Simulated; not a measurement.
# S4Sb3SeI4, r2SCAN: a self-consistent calculation at fixed positions

Program: an electronic-structure code (development build), plane waves with its own PAW datasets. The cell is a crystal's, with a point defect. It was generated, and needn't be a real material.

## Input

Lengths are in Å, energies in eV and positions fractional. Keys for the starting density, mixing and convergence are left out.

```yaml
crystal:
  lattice:
    - [8.64437, -0.037518, -0.024143]
    - [-0.044633, 10.231694, -0.002474]
    - [-0.01183, -0.001019, 4.09663]
  atoms:
    - { symbol: S, position: [0.834796, 0.065532, 0.222551] }
    - { symbol: S, position: [0.166726, 0.940229, 0.717344] }
    - { symbol: S, position: [0.332552, 0.410048, 0.242522] }
    - { symbol: S, position: [0.667815, 0.558116, 0.763772] }
    - { symbol: Sb, position: [0.110568, 0.142689, 0.23105] }
    - { symbol: Sb, position: [0.891232, 0.872562, 0.757839] }
    - { symbol: Se, position: [0.613537, 0.36896, 0.221841] }
    - { symbol: Sb, position: [0.394249, 0.625686, 0.749502] }
    - { symbol: I, position: [0.507138, 0.833443, 0.242048] }
    - { symbol: I, position: [0.490696, 0.200169, 0.741742] }
    - { symbol: I, position: [0.037723, 0.680529, 0.266069] }
    - { symbol: I, position: [0.985268, 0.350572, 0.802488] }
kpoints:
  mp_grid: { grid: [2, 2, 5], shift: [0.5, 0.5, 0.5] }
magnetization:
  spin_polarized: false
scf:
  occupations: { method: gaussian, width: 0.2372 }
  lower_state_search: "off"
hamiltonian:
  pseudopotentials: { kind: paw }
  xc: r2scan
basis:
  ecutwfc: 500
```

## Result

- Free energy: -58711.0124 eV per cell, -4892.5844 eV per atom (its zero depends on the PAW datasets)
- Energy extrapolated to zero smearing: -58710.9500 eV per cell
- Valence electrons: 153
- k-points at the start of the run: 10
- Spin: not polarised

Electrons near each atom are the smooth valence density's integral over a sphere (radii in Å: S 1.32, Sb 1.40, Se 1.40, I 1.40). The spheres may overlap, only waves up to 11 Å⁻¹ are summed, and the values aren't ionic charges.

| Atom | Electrons |
|---|---|
| S 1 | 5.20 |
| S 2 | 5.19 |
| S 3 | 5.07 |
| S 4 | 5.13 |
| Sb 5 | 12.81 |
| Sb 6 | 12.82 |
| Se 7 | 14.67 |
| Sb 8 | 12.81 |
| I 9 | 15.05 |
| I 10 | 15.03 |
| I 11 | 15.07 |
| I 12 | 15.05 |

Long-wave Fourier components of the smooth valence density, as its integral over the cell times exp(-iG·r), in electrons:

| h k l | d, Å | Re | Im |
|---|---|---|---|
| 0 1 0 | 10.231 | -4.64 | -3.06 |
| 1 0 0 | 8.644 | -1.34 | -1.21 |
| 1 -1 0 | 6.631 | 7.33 | -3.01 |
| 1 1 0 | 6.575 | 12.5 | 2.92 |
| 0 2 0 | 5.116 | -23.8 | 9.22 |
| 1 -2 0 | 4.419 | 27.3 | 5.94 |
| 1 2 0 | 4.386 | -19.0 | 1.30 |
| 2 0 0 | 4.322 | 50.4 | -5.19 |
| 0 0 1 | 4.097 | 7.15 | -2.17 |
| 2 -1 0 | 3.994 | 15.1 | 2.95 |
| 2 1 0 | 3.969 | -19.5 | 3.08 |
| 0 1 -1 | 3.804 | -7.05 | -3.16 |
| 0 1 1 | 3.802 | 1.99 | -8.43 |
| 1 0 -1 | 3.710 | 3.60 | 2.12 |

This state isn't known to be the ground state.
